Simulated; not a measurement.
# CuO6TeBa2, r2SCAN: a self-consistent calculation at fixed positions

Program: an electronic-structure code (development build), plane waves with its own PAW datasets. The cell is a slab in vacuum. It was generated, and needn't be a real material.

## Input

Lengths are in Å, energies in eV and positions fractional. Keys for the starting density, mixing and convergence are left out.

```yaml
crystal:
  lattice:
    - [5.708865, 0.0, 0.0]
    - [2.702453, -5.300743, 0.0]
    - [0.0, 0.0, 20.44793308]
  atoms:
    - { symbol: Cu, position: [0.750735, 0.649125, 0.58431006] }
    - { symbol: O, position: [0.217604, 0.194547, 0.4169654] }
    - { symbol: O, position: [0.058392, 0.506812, 0.53448923] }
    - { symbol: O, position: [0.543973, 0.502989, 0.5281293] }
    - { symbol: O, position: [0.689916, 0.184419, 0.41568994] }
    - { symbol: Te, position: [0.389161, 0.372445, 0.47754001] }
    - { symbol: O, position: [0.260486, 0.629589, 0.42576442] }
    - { symbol: O, position: [0.535326, 0.048919, 0.52721426] }
    - { symbol: Ba, position: [0.713679, 0.715324, 0.42242691] }
    - { symbol: Ba, position: [0.054474, 0.008399, 0.5322345] }
kpoints:
  mp_grid: { grid: [4, 4, 1], shift: [0.0, 0.5, 0.0] }
magnetization:
  spin_polarized: false
scf:
  occupations: { method: fermi_dirac }
  lower_state_search: "off"
hamiltonian:
  pseudopotentials: { kind: paw }
  xc: r2scan
efield:
  axis: 3
  dipole_correction: true
basis:
  ecutwfc: 500
```

## Result

- Free energy: -28964.4994 eV per cell, -2896.4499 eV per atom (its zero depends on the PAW datasets)
- Energy extrapolated to zero smearing: -28964.4056 eV per cell
- Valence electrons: 91
- k-points at the start of the run: 8
- Spin: not polarised

Electrons near each atom are the smooth valence density's integral over a sphere (radii in Å: Cu 1.40, O 0.95, Te 1.40, Ba 1.40). The spheres may overlap, only waves up to 11 Å⁻¹ are summed, and the values aren't ionic charges.

| Atom | Electrons |
|---|---|
| Cu 1 | 18.44 |
| O 2 | 5.48 |
| O 3 | 5.71 |
| O 4 | 5.88 |
| O 5 | 5.57 |
| Te 6 | 15.64 |
| O 7 | 5.87 |
| O 8 | 5.67 |
| Ba 9 | 7.33 |
| Ba 10 | 7.31 |

Long-wave Fourier components of the smooth valence density, as its integral over the cell times exp(-iG·r), in electrons:

| h k l | d, Å | Re | Im |
|---|---|---|---|
| 0 0 1 | 20.448 | -83.3 | -0.72 |
| 0 0 2 | 10.224 | 62.6 | 0.57 |
| 0 0 3 | 6.816 | -35.2 | 0.80 |
| 0 1 0 | 5.301 | -19.4 | 2.94 |
| 0 1 1 | 5.131 | 9.41 | -5.08 |
| 0 1 -1 | 5.131 | 26.2 | 2.19 |
| 0 0 4 | 5.112 | 8.69 | -3.06 |
| 1 0 0 | 5.086 | -11.8 | 7.90 |
| 1 1 0 | 4.966 | -13.8 | 5.36 |
| 1 0 1 | 4.936 | 2.33 | -2.54 |
| 1 0 -1 | 4.936 | 20.5 | -8.68 |
| 1 1 1 | 4.825 | 19.0 | -12.2 |
| 1 1 -1 | 4.825 | 4.24 | -0.36 |
| 0 1 2 | 4.706 | 0.89 | 3.38 |

This state isn't known to be the ground state.
